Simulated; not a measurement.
# Mg2Si2Sm, r2SCAN +U: a self-consistent calculation at fixed positions

Program: an electronic-structure code (development build), plane waves with its own PAW datasets. The cell is a known structure type with other elements put in, then strained and with its atoms displaced. It was generated, and needn't be a real material.

## Input

Lengths are in Å, energies in eV and positions fractional. Keys for the starting density, mixing and convergence are left out.

```yaml
crystal:
  lattice:
    - [4.220856, 0.078164, -0.032678]
    - [0.078164, 4.157079, 0.088638]
    - [-0.044327, 0.120234, 5.756929]
  atoms:
    - { symbol: Mg, position: [0.990749, 0.510419, 0.475127] }
    - { symbol: Mg, position: [0.474894, 0.018135, 0.497623] }
    - { symbol: Si, position: [0.491708, 0.494669, 0.257541] }
    - { symbol: Si, position: [0.527649, 0.467755, 0.762897] }
    - { symbol: Sm, position: [0.024478, 0.99278, 0.002925] }
kpoints:
  mp_grid: { grid: [4, 4, 3], shift: [0.0, 0.5, 0.0] }
magnetization:
  spin_polarized: false
scf:
  occupations: { method: fermi_dirac }
hamiltonian:
  pseudopotentials: { kind: paw }
  xc: r2scan
  hubbard:
    projectors: all-electron-ortho-atomic
    sites: [{ species: Sm, l: f, u_eff: 7.38 }]
basis:
  ecutwfc: 500
```

## Result

- Free energy: -13383.7965 eV per cell, -2676.7593 eV per atom (its zero depends on the PAW datasets)
- Energy extrapolated to zero smearing: -13383.7591 eV per cell
- Valence electrons: 44
- k-points at the start of the run: 24
- Spin: not polarised

Electrons near each atom are the smooth valence density's integral over a sphere (radii in Å: Mg 1.40, Si 1.40, Sm 1.40). The spheres may overlap, only waves up to 11 Å⁻¹ are summed, and the values aren't ionic charges.

| Atom | Electrons |
|---|---|
| Mg 1 | 9.29 |
| Mg 2 | 9.33 |
| Si 3 | 3.47 |
| Si 4 | 3.31 |
| Sm 5 | 13.80 |

Eigenvalues of the Hubbard occupation matrices (for one spin):

- Sm 5 4f: 0.00 0.00 0.00 0.00 0.96 0.98 0.98

Long-wave Fourier components of the smooth valence density, as its integral over the cell times exp(-iG·r), in electrons:

| h k l | d, Å | Re | Im |
|---|---|---|---|
| 0 0 1 | 5.753 | -4.33 | -1.76 |
| 1 0 0 | 4.218 | 6.96 | -2.29 |
| 0 1 0 | 4.152 | 6.99 | -0.41 |
| 0 1 1 | 3.437 | 10.2 | 1.76 |
| 1 0 -1 | 3.429 | 10.1 | 0.45 |
| 1 0 1 | 3.375 | 9.33 | -1.92 |
| 0 1 -1 | 3.301 | 9.23 | -0.12 |
| 1 1 0 | 3.017 | -3.29 | -1.07 |
| 1 -1 0 | 2.905 | -3.51 | -4.78 |
| 0 0 2 | 2.876 | 19.9 | 2.34 |
| 1 1 1 | 2.693 | 21.3 | 0.37 |
| 1 1 -1 | 2.651 | 21.0 | -1.58 |
| 1 -1 -1 | 2.637 | 20.5 | 0.17 |
| 1 -1 1 | 2.551 | 20.1 | 2.02 |

This state isn't known to be the ground state.
